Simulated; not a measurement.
# Sn8Sr2, a composed functional: a self-consistent calculation at fixed positions

Program: an electronic-structure code (development build), plane waves with its own PAW datasets. The cell matches entry 4312755 of the Crystallography Open Database, at 1.031 times its volume per atom.

## Input

Lengths are in Å, energies in eV and positions fractional. Keys for the starting density, mixing and convergence are left out.

```yaml
crystal:
  lattice:
    - [2.3328139, 8.7757732, 0.0]
    - [2.3328139, -8.7757732, 0.0]
    - [0.0, 0.0, -7.13316992]
  atoms:
    - { symbol: Sn, position: [0.19586, 0.80414, 0.95534] }
    - { symbol: Sn, position: [0.80414, 0.19586, 0.45534] }
    - { symbol: Sn, position: [0.80414, 0.19586, 0.04466] }
    - { symbol: Sn, position: [0.19586, 0.80414, 0.54466] }
    - { symbol: Sn, position: [0.5902, 0.4098, 0.75] }
    - { symbol: Sn, position: [0.4098, 0.5902, 0.25] }
    - { symbol: Sn, position: [0.0, 0.0, 0.0] }
    - { symbol: Sn, position: [0.0, 0.0, 0.5] }
    - { symbol: Sr, position: [0.38816, 0.61184, 0.75] }
    - { symbol: Sr, position: [0.61184, 0.38816, 0.25] }
kpoints:
  mp_grid: { grid: [4, 4, 3], shift: [0.0, 0.0, 0.5] }
magnetization:
  spin_polarized: false
scf:
  occupations: { method: gaussian, width: 0.0886 }
  lower_state_search: "off"
hamiltonian:
  pseudopotentials: { kind: paw }
  xc: { exchange: r2scan, correlation: pbe }
basis:
  ecutwfc: 500
```

## Result

- Free energy: -55417.9658 eV per cell, -5541.7966 eV per atom (its zero depends on the PAW datasets)
- Energy extrapolated to zero smearing: -55417.9542 eV per cell
- Valence electrons: 132
- k-points at the start of the run: 14
- Spin: not polarised

Electrons near each atom are the smooth valence density's integral over a sphere (radii in Å: Sn 1.40, Sr 1.40). The spheres may overlap, only waves up to 11 Å⁻¹ are summed, and the values aren't ionic charges.

| Atom | Electrons |
|---|---|
| Sn 1 | 12.19 |
| Sn 2 | 12.19 |
| Sn 3 | 12.19 |
| Sn 4 | 12.19 |
| Sn 5 | 12.12 |
| Sn 6 | 12.12 |
| Sn 7 | 12.11 |
| Sn 8 | 12.11 |
| Sr 9 | 8.03 |
| Sr 10 | 8.03 |

Long-wave Fourier components of the smooth valence density, as its integral over the cell times exp(-iG·r), in electrons:

| h k l | d, Å | Re | Im |
|---|---|---|---|
| 1 -1 0 | 8.776 | -0.51 | 0.00 |
| 1 -1 1 | 5.535 | 14.3 | 0.00 |
| 1 -1 -1 | 5.535 | -14.3 | 0.00 |
| 0 1 0 | 4.509 | 7.45 | 0.00 |
| 1 0 0 | 4.509 | 7.45 | 0.00 |
| 2 -2 0 | 4.388 | 4.06 | 0.00 |
| 0 1 1 | 3.811 | -7.20 | 0.00 |
| 0 1 -1 | 3.811 | 7.20 | 0.00 |
| 1 0 1 | 3.811 | 7.20 | 0.00 |
| 1 0 -1 | 3.811 | -7.20 | 0.00 |
| 2 -2 1 | 3.737 | 0.57 | 0.00 |
| 2 -2 -1 | 3.737 | -0.57 | 0.00 |
| 1 -2 0 | 3.648 | -5.23 | 0.00 |
| 2 -1 0 | 3.648 | -5.23 | 0.00 |

This state isn't known to be the ground state.
